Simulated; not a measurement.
# YbS2Rb, r2SCANh: a self-consistent calculation at fixed positions

Program: an electronic-structure code (development build), plane waves with its own PAW datasets. The cell is a known structure type with other elements put in, at an estimated volume. It was generated, and needn't be a real material.

## Input

Lengths are in Å, energies in eV and positions fractional. Keys for the starting density, mixing and convergence are left out.

```yaml
crystal:
  lattice:
    - [4.117752, 0.0, 0.0]
    - [-2.058876, 1.188695, 7.44564]
    - [2.058876, -3.566085, 0.0]
  atoms:
    - { symbol: Yb, position: [0.5, 0.5, 0.5], spin: 1.0 }
    - { symbol: S, position: [0.2329, 0.6987, 0.2329] }
    - { symbol: S, position: [0.7671, 0.3013, 0.7671] }
    - { symbol: Rb, position: [0.0, 0.0, 0.0] }
kpoints:
  mp_grid: { grid: [3, 1, 3], shift: [0, 0, 0] }
magnetization:
  spin_polarized: true
scf:
  occupations: { method: fermi_dirac }
hamiltonian:
  pseudopotentials: { kind: paw }
  xc: r2scanh
basis:
  ecutwfc: 500
```

## Result

The hybrid ran on the mesh above. Its free energy and density were then corrected to a 5×3×5 mesh, by adding the change that an r2SCAN run showed between the two meshes.

- Free energy: -18900.7223 eV per cell, -4725.1806 eV per atom (its zero depends on the PAW datasets)
- Valence electrons: 45
- k-points at the start of the run: 4
- Spin: collinear
- Total spin moment of the cell: about 1.0 μB

Electrons near each atom are the smooth valence density's integral over a sphere (radii in Å: Yb 1.40, S 1.32, Rb 1.40). The spheres may overlap, only waves up to 11 Å⁻¹ are summed, and the values aren't ionic charges. The spin moments are the program's own, from other spheres that don't overlap.

| Atom | Electrons | Spin moment, μB |
|---|---|---|
| Yb 1 | 21.72 | 0.89 |
| S 2 | 5.39 | 0.04 |
| S 3 | 5.39 | 0.04 |
| Rb 4 | 7.49 | 0.00 |

Long-wave Fourier components of the smooth valence density, as the integral over the cell of the density times exp(-iG·r), in electrons:

| h k l | d, Å | Re | Im |
|---|---|---|---|
| 0 1 0 | 7.446 | -17.8 | 0.00 |
| 0 2 0 | 3.723 | 17.5 | 0.00 |
| 1 0 0 | 3.522 | -11.9 | 0.00 |
| 1 -1 1 | 3.522 | -11.9 | 0.00 |
| 0 0 1 | 3.522 | -11.9 | 0.00 |
| 1 0 1 | 3.397 | 15.8 | 0.00 |
| 1 -1 0 | 3.397 | 15.8 | 0.00 |
| 0 1 -1 | 3.397 | 15.8 | 0.00 |
| 0 1 1 | 3.006 | 25.4 | 0.00 |
| 1 1 0 | 3.006 | 25.4 | 0.00 |
| 1 -2 1 | 3.006 | 25.4 | 0.00 |
| 1 1 1 | 2.787 | -9.35 | 0.00 |
| 0 2 -1 | 2.787 | -9.34 | 0.00 |
| 1 -2 0 | 2.787 | -9.34 | 0.00 |

This state isn't known to be the ground state. The atoms' spin moments are those before the correction to the finer mesh.
